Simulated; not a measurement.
# RePt2Cr, PBE with spin-orbit coupling: a self-consistent calculation at fixed positions

Program: an electronic-structure code (development build), plane waves with its own PAW datasets. The cell is a known structure type with other elements put in, then strained and with its atoms displaced. It was generated, and needn't be a real material.

## Input

Lengths are in Å, energies in eV and positions fractional. Keys for the starting density, mixing and convergence are left out.

```yaml
crystal:
  lattice:
    - [3.84719, -0.008711, -0.01072]
    - [-0.008711, 3.869882, 0.002723]
    - [-0.010515, 0.00267, 3.779566]
  atoms:
    - { symbol: Re, position: [0.505272, 0.454207, 0.984075], spin: 2, spin_axis: [-0.00278, 0.00071, 1.0] }
    - { symbol: Pt, position: [0.945705, 0.517095, 0.531292] }
    - { symbol: Pt, position: [0.496272, 0.009909, 0.480706] }
    - { symbol: Cr, position: [0.982671, 0.99567, 0.026543], spin: 3, spin_axis: [-0.00278, 0.00071, 1.0] }
kpoints:
  mp_grid: { grid: [5, 5, 5], shift: [0.0, 0.5, 0.0] }
magnetization:
  noncollinear: true
  spin_orbit: true
scf:
  occupations: { method: fermi_dirac }
hamiltonian:
  pseudopotentials: { kind: paw_fr }
  xc: pbe
basis:
  ecutwfc: 420
```

## Result

- Free energy: -39387.6163 eV per cell, -9846.9041 eV per atom (its zero depends on the PAW datasets)
- Energy extrapolated to zero smearing: -39387.5574 eV per cell
- Valence electrons: 65
- k-points at the start of the run: 125
- Spin: spinor wavefunctions
- Total spin moment of the cell: about (-1.0, 0.0, -0.2) μB

Electrons near each atom are the smooth valence density's integral over a sphere (radii in Å: Re 1.40, Pt 1.40, Cr 1.40). The spheres may overlap, only waves up to 11 Å⁻¹ are summed, and the values aren't ionic charges. The spin moments are the program's own, under a smooth weight round each atom that overlaps its neighbours', so an atom can show some of a neighbour's spin and they needn't add up to the total.

| Atom | Electrons | Spin moment (x, y, z), μB |
|---|---|---|
| Re 1 | 13.94 | 0.48, 0.01, 0.10 |
| Pt 2 | 17.42 | 0.04, 0.00, 0.01 |
| Pt 3 | 17.41 | 0.02, 0.00, 0.00 |
| Cr 4 | 13.74 | -1.55, -0.05, -0.32 |

Long-wave Fourier components of the smooth valence density, as its integral over the cell times exp(-iG·r), in electrons:

| h k l | d, Å | Re | Im |
|---|---|---|---|
| 0 1 0 | 3.870 | 1.05 | -2.06 |
| 1 0 0 | 3.847 | -0.22 | 5.60 |
| 0 0 1 | 3.780 | -4.82 | 0.19 |
| 1 -1 0 | 2.735 | -2.96 | -6.77 |
| 1 1 0 | 2.722 | -3.59 | 1.15 |
| 0 1 1 | 2.706 | 1.47 | -7.52 |
| 1 0 -1 | 2.704 | 2.51 | -2.59 |
| 0 1 -1 | 2.702 | 1.53 | 2.97 |
| 1 0 1 | 2.689 | 1.46 | -0.95 |
| 1 -1 -1 | 2.221 | 25.5 | 3.83 |
| 1 1 -1 | 2.212 | 26.4 | 4.93 |
| 1 -1 1 | 2.210 | 27.0 | 1.59 |
| 1 1 1 | 2.206 | 27.1 | 2.53 |
| 0 2 0 | 1.935 | 21.5 | 0.62 |

This state isn't known to be the ground state.
